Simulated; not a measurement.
# O8Ga2P2, a composed functional: a self-consistent calculation at fixed positions

Program: an electronic-structure code (development build), plane waves with its own PAW datasets. The cell matches entry 1532560 of the Crystallography Open Database, at 1.009 times its volume per atom.

## Input

Lengths are in Å, energies in eV and positions fractional. Keys for the starting density, mixing and convergence are left out.

```yaml
crystal:
  lattice:
    - [3.504454, 3.491816, 0.0]
    - [3.504454, -3.491816, 0.0]
    - [0.0, 0.0, -6.898373]
  atoms:
    - { symbol: O, position: [0.228, 0.176, 0.813] }
    - { symbol: O, position: [0.772, 0.824, 0.313] }
    - { symbol: O, position: [0.176, 0.228, 0.187] }
    - { symbol: O, position: [0.824, 0.772, 0.687] }
    - { symbol: O, position: [0.612, 0.27, 0.031] }
    - { symbol: O, position: [0.388, 0.73, 0.531] }
    - { symbol: O, position: [0.27, 0.612, 0.969] }
    - { symbol: O, position: [0.73, 0.388, 0.469] }
    - { symbol: Ga, position: [0.186, 0.814, 0.75] }
    - { symbol: Ga, position: [0.814, 0.186, 0.25] }
    - { symbol: P, position: [0.316, 0.316, 0.0] }
    - { symbol: P, position: [0.684, 0.684, 0.5] }
kpoints:
  mp_grid: { grid: [4, 4, 3], shift: [0.5, 0.5, 0.5] }
magnetization:
  spin_polarized: false
scf:
  occupations: { method: fermi_dirac, width: 0.1209 }
  lower_state_search: "off"
hamiltonian:
  pseudopotentials: { kind: paw }
  xc: { exchange: { b88: 0.11, slater: 0.89 }, correlation: vwn5 }
basis:
  ecutwfc: 420
```

## Result

- Free energy: -13370.4334 eV per cell, -1114.2028 eV per atom (its zero depends on the PAW datasets)
- Energy extrapolated to zero smearing: -13370.4334 eV per cell
- Valence electrons: 84
- k-points at the start of the run: 12
- Spin: not polarised

Electrons near each atom are the smooth valence density's integral over a sphere (radii in Å: O 0.95, Ga 1.40, P 1.39). The spheres may overlap, only waves up to 11 Å⁻¹ are summed, and the values aren't ionic charges.

| Atom | Electrons |
|---|---|
| O 1 | 5.91 |
| O 2 | 5.91 |
| O 3 | 5.91 |
| O 4 | 5.91 |
| O 5 | 5.95 |
| O 6 | 5.95 |
| O 7 | 5.95 |
| O 8 | 5.95 |
| Ga 9 | 13.09 |
| Ga 10 | 13.09 |
| P 11 | 10.32 |
| P 12 | 10.32 |

Long-wave Fourier components of the smooth valence density, as its integral over the cell times exp(-iG·r), in electrons:

| h k l | d, Å | Re | Im |
|---|---|---|---|
| 0 1 0 | 4.947 | 2.66 | 0.00 |
| 1 0 0 | 4.947 | 2.66 | 0.00 |
| 0 1 1 | 4.020 | -22.7 | -15.4 |
| 0 1 -1 | 4.020 | 22.7 | -15.4 |
| 1 0 1 | 4.020 | 22.7 | -15.4 |
| 1 0 -1 | 4.020 | -22.7 | -15.4 |
| 1 1 0 | 3.505 | 14.7 | 0.00 |
| 1 -1 0 | 3.492 | -1.57 | 0.00 |
| 0 0 2 | 3.449 | -10.8 | 0.00 |
| 1 1 1 | 3.124 | 0.00 | 10.5 |
| 1 1 -1 | 3.124 | 0.00 | 10.5 |
| 1 -1 1 | 3.115 | 15.5 | 0.00 |
| 1 -1 -1 | 3.115 | -15.5 | 0.00 |
| 0 1 2 | 2.829 | -18.6 | -0.20 |

This state isn't known to be the ground state.
